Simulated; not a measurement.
# Cu2ZnSiSe4, PBE with spin-orbit coupling: a self-consistent calculation at fixed positions

Program: an electronic-structure code (development build), plane waves with its own PAW datasets. The cell is a known structure type with other elements put in, then strained and with its atoms displaced. It was generated, and needn't be a real material.

## Input

Lengths are in Å, energies in eV and positions fractional. Keys for the starting density, mixing and convergence are left out.

```yaml
crystal:
  lattice:
    - [0.023337, 6.020324, 0.014133]
    - [5.63077, 0.023337, 0.214493]
    - [2.612931, 3.007722, -5.502064]
  atoms:
    - { symbol: Cu, position: [0.994289, 0.001859, 0.003894] }
    - { symbol: Cu, position: [0.756341, 0.245864, 0.497658] }
    - { symbol: Zn, position: [0.251953, 0.757284, 0.499677] }
    - { symbol: Si, position: [0.508234, 0.510356, 0.991896] }
    - { symbol: Se, position: [0.367434, 0.89076, 0.747471] }
    - { symbol: Se, position: [0.108545, 0.127266, 0.253297] }
    - { symbol: Se, position: [0.888213, 0.378892, 0.739118] }
    - { symbol: Se, position: [0.627635, 0.631276, 0.260569] }
kpoints:
  mp_grid: { grid: [4, 4, 3], shift: [0.5, 0.0, 0.5] }
magnetization:
  noncollinear: true
  spin_orbit: true
scf:
  occupations: { method: fermi_dirac }
hamiltonian:
  pseudopotentials: { kind: paw_fr }
  xc: pbe
basis:
  ecutwfc: 420
```

## Result

- Free energy: -39085.2191 eV per cell, -4885.6524 eV per atom (its zero depends on the PAW datasets)
- Energy extrapolated to zero smearing: -39085.2017 eV per cell
- Valence electrons: 118
- k-points at the start of the run: 24
- Spin: spinor wavefunctions, with every site's spin moment under 0.01 μB

Electrons near each atom are the smooth valence density's integral over a sphere (radii in Å: Cu 1.40, Zn 1.40, Si 1.40, Se 1.40). The spheres may overlap, only waves up to 11 Å⁻¹ are summed, and the values aren't ionic charges.

| Atom | Electrons |
|---|---|
| Cu 1 | 18.52 |
| Cu 2 | 18.55 |
| Zn 3 | 11.30 |
| Si 4 | 2.96 |
| Se 5 | 15.05 |
| Se 6 | 15.06 |
| Se 7 | 15.04 |
| Se 8 | 15.05 |

Long-wave Fourier components of the smooth valence density, as its integral over the cell times exp(-iG·r), in electrons:

| h k l | d, Å | Re | Im |
|---|---|---|---|
| 0 0 1 | 5.604 | -10.3 | -0.59 |
| 1 0 0 | 5.313 | 17.7 | 7.48 |
| 1 0 1 | 5.294 | 16.8 | -7.47 |
| 0 1 0 | 5.183 | 16.6 | -7.39 |
| 0 1 1 | 4.876 | 15.4 | 6.65 |
| 1 1 1 | 4.123 | -7.77 | 0.13 |
| 1 -1 0 | 4.092 | -7.79 | 2.22 |
| 1 1 0 | 3.419 | 39.5 | -47.4 |
| 1 -1 1 | 3.390 | 43.5 | -46.6 |
| 1 1 2 | 3.232 | 41.4 | 44.6 |
| 0 1 -1 | 3.226 | 13.3 | 6.32 |
| 1 -1 -1 | 3.225 | 37.2 | 45.2 |
| 1 0 -1 | 3.181 | 11.0 | -6.10 |
| 1 0 2 | 3.168 | 12.0 | 4.62 |

This state isn't known to be the ground state.
